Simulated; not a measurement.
# Sr2H2Ge2Ga2, r2SCAN: a self-consistent calculation at fixed positions

Program: an electronic-structure code (development build), plane waves with its own PAW datasets. The cell is strained, with displaced atoms. It was generated, and needn't be a real material.

## Input

Lengths are in Å, energies in eV and positions fractional. Keys for the starting density, mixing and convergence are left out.

```yaml
crystal:
  lattice:
    - [4.238767, -0.126746, -4.941058]
    - [-2.097798, 3.661441, 0.111605]
    - [4.140944, 0.120117, 4.85794]
  atoms:
    - { symbol: Sr, position: [0.004859, 0.977413, 0.990396] }
    - { symbol: Sr, position: [0.511654, 0.993174, 0.499631] }
    - { symbol: H, position: [0.375397, 0.317431, 0.282106] }
    - { symbol: H, position: [0.880008, 0.353395, 0.79569] }
    - { symbol: Ge, position: [0.456479, 0.666432, 0.877388] }
    - { symbol: Ge, position: [0.947333, 0.684368, 0.375106] }
    - { symbol: Ga, position: [0.060095, 0.364598, 0.61685] }
    - { symbol: Ga, position: [0.539118, 0.298554, 0.105708] }
kpoints:
  mp_grid: { grid: [3, 5, 3], shift: [0.0, 0.0, 0.0] }
magnetization:
  spin_polarized: false
scf:
  occupations: { method: tetrahedron }
  lower_state_search: "off"
hamiltonian:
  pseudopotentials: { kind: paw }
  xc: r2scan
basis:
  ecutwfc: 500
```

## Result

- Free energy: -23332.8874 eV per cell, -2916.6109 eV per atom (its zero depends on the PAW datasets)
- Valence electrons: 76
- k-points at the start of the run: 23
- Spin: not polarised

Electrons near each atom are the smooth valence density's integral over a sphere (radii in Å: Sr 1.40, H 0.66, Ge 1.40, Ga 1.40). The spheres may overlap, only waves up to 11 Å⁻¹ are summed, and the values aren't ionic charges.

| Atom | Electrons |
|---|---|
| Sr 1 | 8.09 |
| Sr 2 | 8.06 |
| H 3 | 0.71 |
| H 4 | 0.70 |
| Ge 5 | 13.16 |
| Ge 6 | 13.09 |
| Ga 7 | 12.26 |
| Ga 8 | 12.30 |

Long-wave Fourier components of the smooth valence density, as the integral over the cell of the density times exp(-iG·r), in electrons:

| h k l | d, Å | Re | Im |
|---|---|---|---|
| 0 0 1 | 5.856 | 0.71 | 0.93 |
| 1 0 0 | 5.814 | -0.61 | -0.44 |
| 1 0 -1 | 4.894 | -26.3 | 0.51 |
| 1 -1 0 | 3.949 | -1.08 | -1.41 |
| 0 1 -1 | 3.799 | 2.13 | 1.43 |
| 0 1 0 | 3.656 | -8.99 | 1.90 |
| 1 -1 1 | 3.636 | -11.5 | -2.51 |
| 1 0 1 | 3.634 | -10.4 | -1.04 |
| 1 -1 -1 | 3.002 | 38.9 | 0.03 |
| 1 0 -2 | 2.985 | 0.27 | -0.24 |
| 2 -1 0 | 2.979 | 12.2 | -3.63 |
| 2 0 -1 | 2.968 | -0.26 | 0.94 |
| 0 0 2 | 2.928 | 10.9 | 2.76 |
| 2 0 0 | 2.907 | 38.9 | 0.92 |

This state isn't known to be the ground state.
